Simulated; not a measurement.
# F4Ba2Ga, PBE: a self-consistent calculation at fixed positions

Program: an electronic-structure code (development build), plane waves with its own PAW datasets. The cell is disordered. It was generated, and needn't be a real material.

## Input

Lengths are in Å, energies in eV and positions fractional. Keys for the starting density, mixing and convergence are left out.

```yaml
crystal:
  lattice:
    - [5.476032, -0.017988, -1.270453]
    - [-1.159988, 5.250182, -0.663306]
    - [0.458785, 0.558921, 4.710759]
  atoms:
    - { symbol: F, position: [0.42485, 0.967898, 0.129415] }
    - { symbol: F, position: [0.073637, 0.243696, 0.914166] }
    - { symbol: Ba, position: [0.322759, 0.409884, 0.447764] }
    - { symbol: Ba, position: [0.827608, 0.690131, 0.033072] }
    - { symbol: F, position: [0.42488, 0.931161, 0.497623] }
    - { symbol: F, position: [0.303665, 0.675283, 0.949715] }
    - { symbol: Ga, position: [0.814667, 0.077426, 0.544172] }
kpoints:
  mp_grid: { grid: [4, 4, 4], shift: [0.0, 0.5, 0.0] }
magnetization:
  spin_polarized: false
scf:
  occupations: { method: fermi_dirac }
  lower_state_search: "off"
hamiltonian:
  pseudopotentials: { kind: paw }
  xc: pbe
basis:
  ecutwfc: 420
```

## Result

- Free energy: -18916.6374 eV per cell, -2702.3768 eV per atom (its zero depends on the PAW datasets)
- Energy extrapolated to zero smearing: -18916.5639 eV per cell
- Valence electrons: 61
- k-points at the start of the run: 32
- Spin: not polarised

Electrons near each atom are the smooth valence density's integral over a sphere (radii in Å: F 0.96, Ba 1.40, Ga 1.40). The spheres may overlap, only waves up to 11 Å⁻¹ are summed, and the values aren't ionic charges.

| Atom | Electrons |
|---|---|
| F 1 | 6.67 |
| F 2 | 6.66 |
| Ba 3 | 7.35 |
| Ba 4 | 7.35 |
| F 5 | 6.68 |
| F 6 | 6.69 |
| Ga 7 | 11.83 |

Long-wave Fourier components of the smooth valence density, as its integral over the cell times exp(-iG·r), in electrons:

| h k l | d, Å | Re | Im |
|---|---|---|---|
| 1 0 0 | 5.473 | -3.33 | -4.90 |
| 0 1 0 | 5.317 | 11.6 | 0.70 |
| 0 0 1 | 4.719 | -0.77 | 0.35 |
| 1 -1 0 | 4.236 | -6.24 | 17.3 |
| 1 0 -1 | 3.845 | 6.62 | -15.2 |
| 0 1 -1 | 3.627 | -13.6 | 10.2 |
| 1 1 0 | 3.497 | -2.15 | -1.98 |
| 0 1 1 | 3.440 | -6.57 | 7.50 |
| 1 0 1 | 3.353 | 2.50 | -1.08 |
| 1 -1 -1 | 3.257 | 7.94 | -8.84 |
| 1 -1 1 | 3.056 | -6.73 | -3.42 |
| 1 1 -1 | 2.991 | -5.66 | -16.3 |
| 2 0 0 | 2.736 | -4.17 | 18.6 |
| 0 2 0 | 2.659 | 3.84 | -5.03 |

This state isn't known to be the ground state.
